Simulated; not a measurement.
# Pt3Ca3As3, r2SCAN: a self-consistent calculation at fixed positions

Program: an electronic-structure code (development build), plane waves with its own PAW datasets. The cell is a known structure type with other elements put in, at an estimated volume. It was generated, and needn't be a real material.

## Input

Lengths are in Å, energies in eV and positions fractional. Keys for the starting density, mixing and convergence are left out.

```yaml
crystal:
  lattice:
    - [7.059836, 0.0, 0.0]
    - [-3.529918, 6.114, 0.0]
    - [0.0, 0.0, 4.18455]
  atoms:
    - { symbol: Pt, position: [0.2492, 0.0, 0.0] }
    - { symbol: Pt, position: [0.7508, 0.7508, 0.0] }
    - { symbol: Pt, position: [0.0, 0.2492, 0.0] }
    - { symbol: Ca, position: [0.5854, 0.0, 0.5] }
    - { symbol: Ca, position: [0.4146, 0.4146, 0.5] }
    - { symbol: Ca, position: [0.0, 0.5854, 0.5] }
    - { symbol: As, position: [0.3333, 0.6667, 0.0] }
    - { symbol: As, position: [0.6667, 0.3333, 0.0] }
    - { symbol: As, position: [0.0, 0.0, 0.5] }
kpoints:
  mp_grid: { grid: [3, 3, 4], shift: [0.0, 0.0, 0.0] }
magnetization:
  spin_polarized: false
scf:
  occupations: { method: fermi_dirac, width: 0.0102 }
  lower_state_search: "off"
hamiltonian:
  pseudopotentials: { kind: paw }
  xc: r2scan
basis:
  ecutwfc: 500
```

## Result

- Free energy: -57678.2095 eV per cell, -6408.6899 eV per atom (its zero depends on the PAW datasets)
- Energy extrapolated to zero smearing: -57678.2049 eV per cell
- Valence electrons: 129
- k-points at the start of the run: 12
- Spin: not polarised

Electrons near each atom are the smooth valence density's integral over a sphere (radii in Å: Pt 1.40, Ca 1.40, As 1.40). The spheres may overlap, only waves up to 11 Å⁻¹ are summed, and the values aren't ionic charges.

| Atom | Electrons |
|---|---|
| Pt 1 | 16.93 |
| Pt 2 | 16.93 |
| Pt 3 | 16.93 |
| Ca 4 | 8.51 |
| Ca 5 | 8.51 |
| Ca 6 | 8.51 |
| As 7 | 14.20 |
| As 8 | 14.20 |
| As 9 | 14.09 |

Long-wave Fourier components of the smooth valence density, as the integral over the cell of the density times exp(-iG·r), in electrons:

| h k l | d, Å | Re | Im |
|---|---|---|---|
| 1 0 0 | 6.114 | 9.91 | 0.00 |
| 0 1 0 | 6.114 | 9.91 | 0.00 |
| 1 -1 0 | 6.114 | 9.90 | 0.00 |
| 0 0 1 | 4.185 | 32.2 | 0.00 |
| 1 1 0 | 3.530 | 13.1 | -12.7 |
| 2 -1 0 | 3.530 | 13.1 | 12.7 |
| 1 -2 0 | 3.530 | 13.1 | -12.7 |
| 0 1 1 | 3.453 | -5.05 | 0.00 |
| 0 1 -1 | 3.453 | -5.05 | 0.00 |
| 1 0 1 | 3.453 | -5.05 | 0.00 |
| 1 0 -1 | 3.453 | -5.05 | 0.00 |
| 1 -1 1 | 3.453 | -5.07 | 0.00 |
| 1 -1 -1 | 3.453 | -5.07 | 0.00 |
| 2 0 0 | 3.057 | -0.16 | 0.00 |

This state isn't known to be the ground state.
